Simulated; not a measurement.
# RuF2, r2SCANh: a self-consistent calculation at fixed positions

Program: an electronic-structure code (development build), plane waves with its own PAW datasets. The cell is a known structure type with other elements put in, at an estimated volume. It was generated, and needn't be a real material.

## Input

Lengths are in Å, energies in eV and positions fractional. Keys for the starting density, mixing and convergence are left out.

```yaml
crystal:
  lattice:
    - [0.011837, -1.543545, 2.504089]
    - [0.844324, -1.292203, -2.504089]
    - [4.279983, 1.292203, 2.504089]
  atoms:
    - { symbol: Ru, position: [0.0, 0.0, 0.0] }
    - { symbol: F, position: [0.75, 0.25, 0.75] }
    - { symbol: F, position: [0.25, 0.75, 0.25] }
kpoints:
  mp_grid: { grid: [5, 5, 2], shift: [0, 0, 0] }
magnetization:
  spin_polarized: false
scf:
  occupations: { method: gaussian, width: 0.0159 }
hamiltonian:
  pseudopotentials: { kind: paw }
  xc: r2scanh
basis:
  ecutwfc: 500
```

## Result

The hybrid ran on the mesh above. Its free energy and density were then corrected to a 7×7×4 mesh, by adding the change that an r2SCAN run showed between the two meshes.

- Free energy: -7506.9582 eV per cell, -2502.3194 eV per atom (its zero depends on the PAW datasets)
- Valence electrons: 30
- k-points at the start of the run: 18
- Spin: not polarised

Electrons near each atom are the smooth valence density's integral over a sphere (radii in Å: Ru 1.40, F 0.96). The spheres may overlap, only waves up to 11 Å⁻¹ are summed, and the values aren't ionic charges.

| Atom | Electrons |
|---|---|
| Ru 1 | 15.25 |
| F 2 | 6.77 |
| F 3 | 6.77 |

Long-wave Fourier components of the smooth valence density, as its integral over the cell times exp(-iG·r), in electrons:

| h k l | d, Å | Re | Im |
|---|---|---|---|
| 0 0 1 | 4.833 | 12.8 | 0.00 |
| 1 0 0 | 2.520 | 8.08 | 0.00 |
| 0 1 0 | 2.520 | 8.08 | 0.00 |
| 1 -1 1 | 2.504 | 8.02 | 0.00 |
| 0 0 2 | 2.417 | -1.60 | 0.00 |
| 1 0 1 | 2.414 | -1.76 | 0.00 |
| 0 1 -1 | 2.414 | -1.76 | 0.00 |
| 1 -1 0 | 2.397 | -1.78 | 0.00 |
| 0 1 1 | 2.090 | 14.6 | 0.00 |
| 1 0 -1 | 2.090 | 14.6 | 0.00 |
| 1 -1 2 | 2.083 | 14.5 | 0.00 |
| 1 0 2 | 1.920 | 5.55 | 0.00 |
| 0 1 -2 | 1.920 | 5.55 | 0.00 |
| 1 -1 -1 | 1.910 | 5.49 | 0.00 |

This state isn't known to be the ground state.
